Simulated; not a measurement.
# PtK2Br6, B3LYP: a self-consistent calculation at fixed positions

Program: an electronic-structure code (development build), plane waves with its own PAW datasets. The cell is strained, with displaced atoms. It was generated, and needn't be a real material.

## Input

Lengths are in Å, energies in eV and positions fractional. Keys for the starting density, mixing and convergence are left out.

```yaml
crystal:
  lattice:
    - [-0.037276, 5.096952, 5.093223]
    - [5.089545, -0.013265, 5.069212]
    - [5.041238, 5.024635, 0.035042]
  atoms:
    - { symbol: Pt, position: [0.979902, 0.060867, 0.979421] }
    - { symbol: K, position: [0.290805, 0.250967, 0.250145] }
    - { symbol: K, position: [0.745148, 0.788196, 0.752638] }
    - { symbol: Br, position: [0.78042, 0.226893, 0.245089] }
    - { symbol: Br, position: [0.264373, 0.76664, 0.194951] }
    - { symbol: Br, position: [0.225246, 0.800836, 0.725176] }
    - { symbol: Br, position: [0.779291, 0.253382, 0.716433] }
    - { symbol: Br, position: [0.246419, 0.219714, 0.761154] }
    - { symbol: Br, position: [0.752029, 0.749782, 0.246268] }
kpoints:
  mp_grid: { grid: [2, 2, 2], shift: [0, 0, 0] }
magnetization:
  spin_polarized: false
scf:
  occupations: { method: fermi_dirac }
hamiltonian:
  pseudopotentials: { kind: paw }
  xc: b3lyp
basis:
  ecutwfc: 420
```

## Result

The hybrid ran on the mesh above. Its free energy and density were then corrected to a 3×3×3 mesh, by adding the change that a BLYP run showed between the two meshes.

- Free energy: -32395.5942 eV per cell, -3599.5105 eV per atom (its zero depends on the PAW datasets)
- Valence electrons: 78
- k-points at the start of the run: 8
- Spin: not polarised

Electrons near each atom are the smooth valence density's integral over a sphere (radii in Å: Pt 1.40, K 1.40, Br 1.40). The spheres may overlap, only waves up to 11 Å⁻¹ are summed, and the values aren't ionic charges.

| Atom | Electrons |
|---|---|
| Pt 1 | 17.36 |
| K 2 | 7.80 |
| K 3 | 7.80 |
| Br 4 | 6.37 |
| Br 5 | 6.09 |
| Br 6 | 6.09 |
| Br 7 | 6.20 |
| Br 8 | 6.41 |
| Br 9 | 6.07 |

Long-wave Fourier components of the smooth valence density, as its integral over the cell times exp(-iG·r), in electrons:

| h k l | d, Å | Re | Im |
|---|---|---|---|
| 1 0 0 | 5.908 | 15.9 | 2.05 |
| 0 1 0 | 5.870 | 20.1 | -5.90 |
| 1 1 1 | 5.850 | 17.1 | -1.76 |
| 0 0 1 | 5.796 | 15.9 | 2.06 |
| 0 1 1 | 5.083 | 10.6 | 1.01 |
| 1 0 1 | 5.067 | 10.6 | 4.56 |
| 1 1 0 | 5.063 | 10.7 | -4.62 |
| 1 -1 0 | 3.619 | 14.9 | 5.62 |
| 2 1 1 | 3.603 | 15.3 | -4.42 |
| 1 2 1 | 3.592 | 14.2 | -10.7 |
| 1 0 -1 | 3.583 | 15.4 | -3.57 |
| 0 1 -1 | 3.561 | 14.5 | -7.01 |
| 1 1 2 | 3.559 | 16.3 | -5.70 |
| 2 0 1 | 3.079 | 14.3 | 3.60 |

This state isn't known to be the ground state.
